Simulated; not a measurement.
# LaCe3B2, LDA: a self-consistent calculation at fixed positions

Program: an electronic-structure code (development build), plane waves with its own PAW datasets. The cell is a known structure type with other elements put in, then strained and with its atoms displaced. It was generated, and needn't be a real material.

## Input

Lengths are in Å, energies in eV and positions fractional. Keys for the starting density, mixing and convergence are left out.

```yaml
crystal:
  lattice:
    - [6.650684, 0.030836, -0.015373]
    - [-3.298638, 5.568698, -0.012727]
    - [-0.008642, -0.01325, 3.594191]
  atoms:
    - { symbol: La, position: [0.983904, 0.001936, 0.000358] }
    - { symbol: Ce, position: [0.48889, 0.984742, 0.49263] }
    - { symbol: Ce, position: [0.48816, 0.502628, 0.498283] }
    - { symbol: Ce, position: [0.983758, 0.50281, 0.490746] }
    - { symbol: B, position: [0.340656, 0.682308, 0.000679] }
    - { symbol: B, position: [0.668121, 0.336422, 0.008207] }
kpoints:
  mp_grid: { grid: [3, 3, 5], shift: [0.0, 0.0, 0.5] }
magnetization:
  spin_polarized: false
scf:
  occupations: { method: methfessel_paxton, width: 0.0549 }
  lower_state_search: "off"
hamiltonian:
  pseudopotentials: { kind: paw }
  xc: lda
basis:
  ecutwfc: 420
```

## Result

- Free energy: -25567.3509 eV per cell, -4261.2252 eV per atom (its zero depends on the PAW datasets)
- Energy extrapolated to zero smearing: -25567.3512 eV per cell
- Valence electrons: 53
- k-points at the start of the run: 23
- Spin: not polarised

Electrons near each atom are the smooth valence density's integral over a sphere (radii in Å: La 1.40, Ce 1.40, B 1.15). The spheres may overlap, only waves up to 11 Å⁻¹ are summed, and the values aren't ionic charges.

| Atom | Electrons |
|---|---|
| La 1 | 8.26 |
| Ce 2 | 9.62 |
| Ce 3 | 9.56 |
| Ce 4 | 9.55 |
| B 5 | 2.76 |
| B 6 | 2.69 |

Long-wave Fourier components of the smooth valence density, as its integral over the cell times exp(-iG·r), in electrons:

| h k l | d, Å | Re | Im |
|---|---|---|---|
| 1 0 0 | 5.738 | -3.64 | 0.51 |
| 1 -1 0 | 5.691 | -3.62 | 0.81 |
| 0 1 0 | 5.584 | -3.33 | 1.20 |
| 0 0 1 | 3.594 | -9.17 | -0.83 |
| 2 -1 0 | 3.325 | 2.92 | -0.82 |
| 1 1 0 | 3.261 | 2.77 | -0.92 |
| 1 -2 0 | 3.235 | 2.65 | 1.65 |
| 1 0 -1 | 3.057 | 7.21 | 0.60 |
| 1 -1 -1 | 3.039 | 7.25 | -0.06 |
| 1 -1 1 | 3.038 | 7.08 | 0.90 |
| 1 0 1 | 3.035 | 7.28 | 0.66 |
| 0 1 -1 | 3.032 | 7.41 | -0.73 |
| 0 1 1 | 3.012 | 7.26 | -0.43 |
| 2 0 0 | 2.869 | 14.7 | 2.92 |

This state isn't known to be the ground state.
